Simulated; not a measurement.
# N2Ti2I2F, PBE +U: a self-consistent calculation at fixed positions

Program: an electronic-structure code (development build), plane waves with its own PAW datasets. The cell is a crystal's, with a point defect. It was generated, and needn't be a real material.

## Input

Lengths are in Å, energies in eV and positions fractional. Keys for the starting density, mixing and convergence are left out.

```yaml
crystal:
  lattice:
    - [4.047782, 0.002928, -0.000304]
    - [0.002611, 3.607869, 0.001393]
    - [-0.00069, 0.003549, 9.200538]
  atoms:
    - { symbol: "N", position: [0.98695, 0.051244, 0.982019] }
    - { symbol: "N", position: [0.484288, 0.505865, 0.028199] }
    - { symbol: Ti, position: [0.960289, 0.505971, 0.059451] }
    - { symbol: Ti, position: [0.48479, 0.968236, 0.914448] }
    - { symbol: I, position: [0.016571, 0.977173, 0.304341] }
    - { symbol: I, position: [0.478577, 0.450808, 0.700849] }
    - { symbol: F, position: [0.510743, 0.425522, 0.373093] }
kpoints:
  mp_grid: { grid: [5, 5, 2], shift: [0.5, 0.0, 0.5] }
magnetization:
  spin_polarized: true
scf:
  occupations: { method: fermi_dirac }
hamiltonian:
  pseudopotentials: { kind: paw }
  xc: pbe
  hubbard:
    projectors: all-electron-ortho-atomic
    sites: [{ species: Ti, l: d, u_eff: 1.87 }]
basis:
  ecutwfc: 420
```

## Result

- Free energy: -21601.5769 eV per cell, -3085.9396 eV per atom (its zero depends on the PAW datasets)
- Energy extrapolated to zero smearing: -21601.5392 eV per cell
- Valence electrons: 75
- k-points at the start of the run: 25
- Spin: collinear
- Total spin moment of the cell: about 0.7 μB

Electrons near each atom are the smooth valence density's integral over a sphere (radii in Å: N 1.02, Ti 1.40, I 1.40, F 0.96). The spheres may overlap, only waves up to 11 Å⁻¹ are summed, and the values aren't ionic charges. The spin moments are the program's own, from other spheres that don't overlap.

| Atom | Electrons | Spin moment, μB |
|---|---|---|
| N 1 | 5.04 | 0.01 |
| N 2 | 4.95 | 0.01 |
| Ti 3 | 11.72 | 0.00 |
| Ti 4 | 11.26 | 0.00 |
| I 5 | 14.95 | 0.25 |
| I 6 | 15.18 | 0.00 |
| F 7 | 6.57 | 0.23 |

Long-wave Fourier components of the smooth valence density, as its integral over the cell times exp(-iG·r), in electrons:

| h k l | d, Å | Re | Im |
|---|---|---|---|
| 0 0 1 | 9.200 | 14.5 | -3.42 |
| 0 0 2 | 4.600 | -1.78 | 8.37 |
| 1 0 0 | 4.048 | -6.43 | -1.27 |
| 1 0 -1 | 3.705 | 2.57 | 25.7 |
| 1 0 1 | 3.705 | 5.97 | -22.2 |
| 0 1 0 | 3.608 | -5.38 | -3.75 |
| 0 1 1 | 3.360 | 4.70 | -5.95 |
| 0 1 -1 | 3.358 | -0.01 | 11.7 |
| 0 0 3 | 3.067 | 30.2 | -4.58 |
| 1 0 -2 | 3.039 | 1.28 | 5.47 |
| 1 0 2 | 3.039 | 3.58 | 0.37 |
| 0 1 2 | 2.840 | -2.45 | 20.3 |
| 0 1 -2 | 2.838 | -0.75 | -17.6 |
| 1 1 0 | 2.695 | 15.7 | 2.40 |

This state isn't known to be the ground state.
